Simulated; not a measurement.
# Sn3Au3Mg3, a composed functional: a self-consistent calculation at fixed positions

Program: an electronic-structure code (development build), plane waves with its own PAW datasets. The cell is a slab in vacuum. It was generated, and needn't be a real material.

## Input

Lengths are in Å, energies in eV and positions fractional. Keys for the starting density, mixing and convergence are left out.

```yaml
crystal:
  lattice:
    - [4.545483, 0.0, 0.0]
    - [2.257456, -3.923577, 0.0]
    - [0.0, 0.0, 26.29756931]
  atoms:
    - { symbol: Sn, position: [0.072553, 0.102087, 0.32322379] }
    - { symbol: Sn, position: [0.412053, 0.418404, 0.46243093] }
    - { symbol: Sn, position: [0.748288, 0.772194, 0.60402294] }
    - { symbol: Au, position: [0.444725, 0.412573, 0.35878453] }
    - { symbol: Au, position: [0.779925, 0.728065, 0.49963375] }
    - { symbol: Au, position: [0.094634, 0.028919, 0.64379504] }
    - { symbol: Mg, position: [0.752553, 0.738037, 0.39425711] }
    - { symbol: Mg, position: [0.077684, 0.090808, 0.52813832] }
    - { symbol: Mg, position: [0.454509, 0.391366, 0.67677621] }
kpoints:
  mp_grid: { grid: [5, 5, 1], shift: [0.5, 0.0, 0.0] }
magnetization:
  spin_polarized: false
scf:
  occupations: { method: fermi_dirac }
  lower_state_search: "off"
hamiltonian:
  pseudopotentials: { kind: paw }
  xc:
    exchange: { pbe: { weight: 1.0, kappa: 0.71, mu: 0.1349 } }
    correlation: pbe
efield:
  axis: 3
  dipole_correction: true
basis:
  ecutwfc: 420
```

## Result

- Free energy: -62612.9963 eV per cell, -6956.9996 eV per atom (its zero depends on the PAW datasets)
- Energy extrapolated to zero smearing: -62612.9190 eV per cell
- Valence electrons: 129
- k-points at the start of the run: 13
- Spin: not polarised

Electrons near each atom are the smooth valence density's integral over a sphere (radii in Å: Sn 1.40, Au 1.40, Mg 1.40). The spheres may overlap, only waves up to 11 Å⁻¹ are summed, and the values aren't ionic charges.

| Atom | Electrons |
|---|---|
| Sn 1 | 12.19 |
| Sn 2 | 12.33 |
| Sn 3 | 12.29 |
| Au 4 | 17.98 |
| Au 5 | 18.05 |
| Au 6 | 17.94 |
| Mg 7 | 9.00 |
| Mg 8 | 8.99 |
| Mg 9 | 8.86 |

Long-wave Fourier components of the smooth valence density, as its integral over the cell times exp(-iG·r), in electrons:

| h k l | d, Å | Re | Im |
|---|---|---|---|
| 0 0 1 | 26.298 | -95.1 | -2.58 |
| 0 0 2 | 13.149 | 23.4 | 2.38 |
| 0 0 3 | 8.766 | 27.0 | -0.47 |
| 0 0 4 | 6.574 | -24.1 | 0.20 |
| 0 0 5 | 5.260 | -13.5 | -2.52 |
| 0 0 6 | 4.383 | 43.5 | 4.80 |
| 1 0 0 | 3.940 | 1.01 | 3.53 |
| 1 1 0 | 3.927 | 4.72 | 2.11 |
| 0 1 0 | 3.924 | 0.52 | 1.85 |
| 1 0 1 | 3.896 | -1.87 | -0.38 |
| 1 0 -1 | 3.896 | 0.33 | -16.4 |
| 1 1 1 | 3.884 | 8.76 | -3.28 |
| 1 1 -1 | 3.884 | -1.15 | -2.35 |
| 0 1 1 | 3.881 | -4.63 | 4.21 |

This state isn't known to be the ground state.
